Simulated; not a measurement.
# MoYBa2O6, r2SCAN +U: a self-consistent calculation at fixed positions

Program: an electronic-structure code (development build), plane waves with its own PAW datasets. The cell is a known structure type with other elements put in, at an estimated volume. It was generated, and needn't be a real material.

## Input

Lengths are in Å, energies in eV and positions fractional. Keys for the starting density, mixing and convergence are left out.

```yaml
crystal:
  lattice:
    - [0.0, 4.18495485, 4.18495485]
    - [4.18495485, 0.0, 4.18495485]
    - [4.18495485, 4.18495485, 0.0]
  atoms:
    - { symbol: Mo, position: [0.0, 0.0, 0.0], spin: 1.0 }
    - { symbol: "Y", position: [0.5, 0.5, 0.5] }
    - { symbol: Ba, position: [0.25, 0.25, 0.25] }
    - { symbol: Ba, position: [0.75, 0.75, 0.75] }
    - { symbol: O, position: [0.766430592, 0.233569408, 0.233569408] }
    - { symbol: O, position: [0.233569408, 0.766430592, 0.766430592] }
    - { symbol: O, position: [0.233569408, 0.766430592, 0.233569408] }
    - { symbol: O, position: [0.766430592, 0.233569408, 0.766430592] }
    - { symbol: O, position: [0.233569408, 0.233569408, 0.766430592] }
    - { symbol: O, position: [0.766430592, 0.766430592, 0.233569408] }
kpoints:
  mp_grid: { grid: [4, 4, 4], shift: [0.0, 0.0, 0.0] }
magnetization:
  spin_polarized: true
scf:
  occupations: { method: fermi_dirac, width: 0.0133 }
hamiltonian:
  pseudopotentials: { kind: paw }
  xc: r2scan
  hubbard:
    projectors: all-electron-ortho-atomic
    sites: [{ species: Mo, l: d, u_eff: 1.43 }]
basis:
  ecutwfc: 500
```

## Result

- Free energy: -24181.3211 eV per cell, -2418.1321 eV per atom (its zero depends on the PAW datasets)
- Energy extrapolated to zero smearing: -24181.3211 eV per cell
- Valence electrons: 81
- k-points at the start of the run: 36 (the crystal's symmetry wasn't imposed)
- Spin: collinear
- Total spin moment of the cell: about 1.0 μB

Electrons near each atom are the smooth valence density's integral over a sphere (radii in Å: Mo 1.40, Y 1.40, Ba 1.40, O 0.95). The spheres may overlap, only waves up to 11 Å⁻¹ are summed, and the values aren't ionic charges. The spin moments are the program's own, from other spheres that don't overlap.

| Atom | Electrons | Spin moment, μB |
|---|---|---|
| Mo 1 | 13.46 | 0.53 |
| Y 2 | 9.16 | 0.01 |
| Ba 3 | 7.36 | 0.01 |
| Ba 4 | 7.36 | 0.01 |
| O 5 | 5.76 | 0.00 |
| O 6 | 5.76 | 0.00 |
| O 7 | 5.76 | 0.00 |
| O 8 | 5.76 | 0.00 |
| O 9 | 5.76 | 0.00 |
| O 10 | 5.76 | 0.00 |

Eigenvalues of the Hubbard occupation matrices (spin up; spin down):

- Mo 1 4d: 0.36 0.36 0.40 0.40 0.92; 0.25 0.30 0.30 0.38 0.38

Long-wave Fourier components of the smooth valence density, as its integral over the cell times exp(-iG·r), in electrons:

| h k l | d, Å | Re | Im |
|---|---|---|---|
| 0 0 1 | 4.832 | 6.13 | 0.00 |
| 0 1 0 | 4.832 | 6.11 | 0.00 |
| 1 0 0 | 4.832 | 6.13 | 0.00 |
| 1 1 1 | 4.832 | 6.13 | 0.00 |
| 0 1 1 | 4.185 | 16.8 | 0.00 |
| 1 0 1 | 4.185 | 16.8 | 0.00 |
| 1 1 0 | 4.185 | 16.8 | 0.00 |
| 1 2 1 | 2.959 | 10.5 | 0.00 |
| 2 1 1 | 2.959 | 10.6 | 0.00 |
| 0 1 -1 | 2.959 | 10.5 | 0.00 |
| 1 0 -1 | 2.959 | 10.6 | 0.00 |
| 1 1 2 | 2.959 | 10.6 | 0.00 |
| 1 -1 0 | 2.959 | 10.5 | 0.00 |
| 1 1 -1 | 2.524 | 1.11 | 0.00 |

This state isn't known to be the ground state.
